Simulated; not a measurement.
# Nb2Ag8La2, PBE: a self-consistent calculation at fixed positions

Program: an electronic-structure code (development build), plane waves with its own PAW datasets. The cell is disordered. It was generated, and needn't be a real material.

## Input

Lengths are in Å, energies in eV and positions fractional. Keys for the starting density, mixing and convergence are left out.

```yaml
crystal:
  lattice:
    - [6.383873, -0.801216, -1.503539]
    - [0.186565, 6.449661, 0.947073]
    - [-0.104949, -0.389067, 6.79633]
  atoms:
    - { symbol: Nb, position: [0.152788, 0.264373, 0.061574] }
    - { symbol: Nb, position: [0.583704, 0.323333, 0.009889] }
    - { symbol: Ag, position: [0.11899, 0.918268, 0.605069] }
    - { symbol: Ag, position: [0.291946, 0.41087, 0.45833] }
    - { symbol: Ag, position: [0.909279, 0.514135, 0.388747] }
    - { symbol: Ag, position: [0.410999, 0.065183, 0.396786] }
    - { symbol: Ag, position: [0.04221, 0.671505, 0.052877] }
    - { symbol: Ag, position: [0.386957, 0.647523, 0.766758] }
    - { symbol: Ag, position: [0.82717, 0.105196, 0.333751] }
    - { symbol: Ag, position: [0.757616, 0.560866, 0.711619] }
    - { symbol: La, position: [0.522327, 0.722144, 0.20634] }
    - { symbol: La, position: [0.761094, 0.020867, 0.775783] }
kpoints:
  mp_grid: { grid: [3, 3, 3], shift: [0.0, 0.0, 0.0] }
magnetization:
  spin_polarized: false
scf:
  occupations: { method: tetrahedron }
  lower_state_search: "off"
hamiltonian:
  pseudopotentials: { kind: paw }
  xc: pbe
basis:
  ecutwfc: 420
```

## Result

- Free energy: -82323.2870 eV per cell, -6860.2739 eV per atom (its zero depends on the PAW datasets)
- Valence electrons: 200
- k-points at the start of the run: 14
- Spin: not polarised

Electrons near each atom are the smooth valence density's integral over a sphere (radii in Å: Nb 1.40, Ag 1.40, La 1.40). The spheres may overlap, only waves up to 11 Å⁻¹ are summed, and the values aren't ionic charges.

| Atom | Electrons |
|---|---|
| Nb 1 | 11.07 |
| Nb 2 | 11.16 |
| Ag 3 | 18.04 |
| Ag 4 | 18.16 |
| Ag 5 | 18.13 |
| Ag 6 | 18.19 |
| Ag 7 | 18.06 |
| Ag 8 | 18.18 |
| Ag 9 | 18.16 |
| Ag 10 | 18.13 |
| La 11 | 8.26 |
| La 12 | 8.27 |

Long-wave Fourier components of the smooth valence density, as its integral over the cell times exp(-iG·r), in electrons:

| h k l | d, Å | Re | Im |
|---|---|---|---|
| 0 0 1 | 6.605 | -26.9 | -6.77 |
| 0 1 0 | 6.458 | -20.8 | 5.12 |
| 1 0 0 | 6.385 | 9.37 | -5.37 |
| 1 0 -1 | 5.220 | -0.47 | 16.1 |
| 1 -1 0 | 4.808 | -6.09 | -12.2 |
| 0 1 1 | 4.765 | -41.8 | -2.21 |
| 0 1 -1 | 4.484 | 16.1 | 18.3 |
| 1 -1 -1 | 4.361 | -9.49 | -13.1 |
| 1 1 0 | 4.313 | 2.04 | 6.25 |
| 1 0 1 | 4.145 | 0.41 | -3.22 |
| 1 1 -1 | 3.813 | -5.83 | -18.3 |
| 1 -1 1 | 3.540 | 4.70 | 20.8 |
| 1 1 1 | 3.438 | 21.5 | 35.2 |
| 0 0 2 | 3.303 | 4.16 | 12.9 |

This state isn't known to be the ground state.
